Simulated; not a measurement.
# Rh3EuB, PBE0: a self-consistent calculation at fixed positions

Program: an electronic-structure code (development build), plane waves with its own PAW datasets. The cell matches entry 1511116 of the Crystallography Open Database, at 0.974 times its volume per atom.

## Input

Lengths are in Å, energies in eV and positions fractional. Keys for the starting density, mixing and convergence are left out.

```yaml
crystal:
  lattice:
    - [4.151952, 0.0, 0.0]
    - [0.0, 4.151952, 0.0]
    - [0.0, 0.0, 4.151952]
  atoms:
    - { symbol: Rh, position: [0.0, 0.5, 0.5] }
    - { symbol: Rh, position: [0.5, 0.0, 0.5] }
    - { symbol: Rh, position: [0.5, 0.5, 0.0] }
    - { symbol: Eu, position: [0.0, 0.0, 0.0] }
    - { symbol: B, position: [0.5, 0.5, 0.5] }
kpoints:
  mp_grid: { grid: [3, 3, 3], shift: [0, 0, 0] }
magnetization:
  spin_polarized: false
scf:
  occupations: { method: fermi_dirac }
hamiltonian:
  pseudopotentials: { kind: paw }
  xc: pbe0
basis:
  ecutwfc: 420
```

## Result

The hybrid ran on the mesh above. Its free energy and density were then corrected to a 4×4×4 mesh, by adding the change that a PBE run showed between the two meshes.

- Free energy: -28132.1431 eV per cell, -5626.4286 eV per atom (its zero depends on the PAW datasets)
- Valence electrons: 71
- Spin: not polarised

Electrons near each atom are the smooth valence density's integral over a sphere (radii in Å: Rh 1.40, Eu 1.40, B 1.15). The spheres may overlap, only waves up to 11 Å⁻¹ are summed, and the values aren't ionic charges.

| Atom | Electrons |
|---|---|
| Rh 1 | 16.57 |
| Rh 2 | 16.57 |
| Rh 3 | 16.57 |
| Eu 4 | 14.76 |
| B 5 | 3.49 |

Long-wave Fourier components of the smooth valence density, as its integral over the cell times exp(-iG·r), in electrons:

| h k l | d, Å | Re | Im |
|---|---|---|---|
| 0 0 1 | 4.152 | -3.06 | 0.00 |
| 0 1 0 | 4.152 | -3.06 | 0.00 |
| 1 0 0 | 4.152 | -3.06 | 0.00 |
| 0 1 1 | 2.936 | 0.03 | 0.00 |
| 0 1 -1 | 2.936 | 0.02 | 0.00 |
| 1 0 1 | 2.936 | 0.03 | 0.00 |
| 1 0 -1 | 2.936 | 0.02 | 0.00 |
| 1 1 0 | 2.936 | 0.02 | 0.00 |
| 1 -1 0 | 2.936 | 0.03 | 0.00 |
| 1 1 1 | 2.397 | 32.1 | 0.00 |
| 1 1 -1 | 2.397 | 32.1 | 0.00 |
| 1 -1 1 | 2.397 | 32.1 | 0.00 |
| 1 -1 -1 | 2.397 | 32.1 | 0.00 |
| 0 0 2 | 2.076 | 27.7 | 0.00 |

This state isn't known to be the ground state.
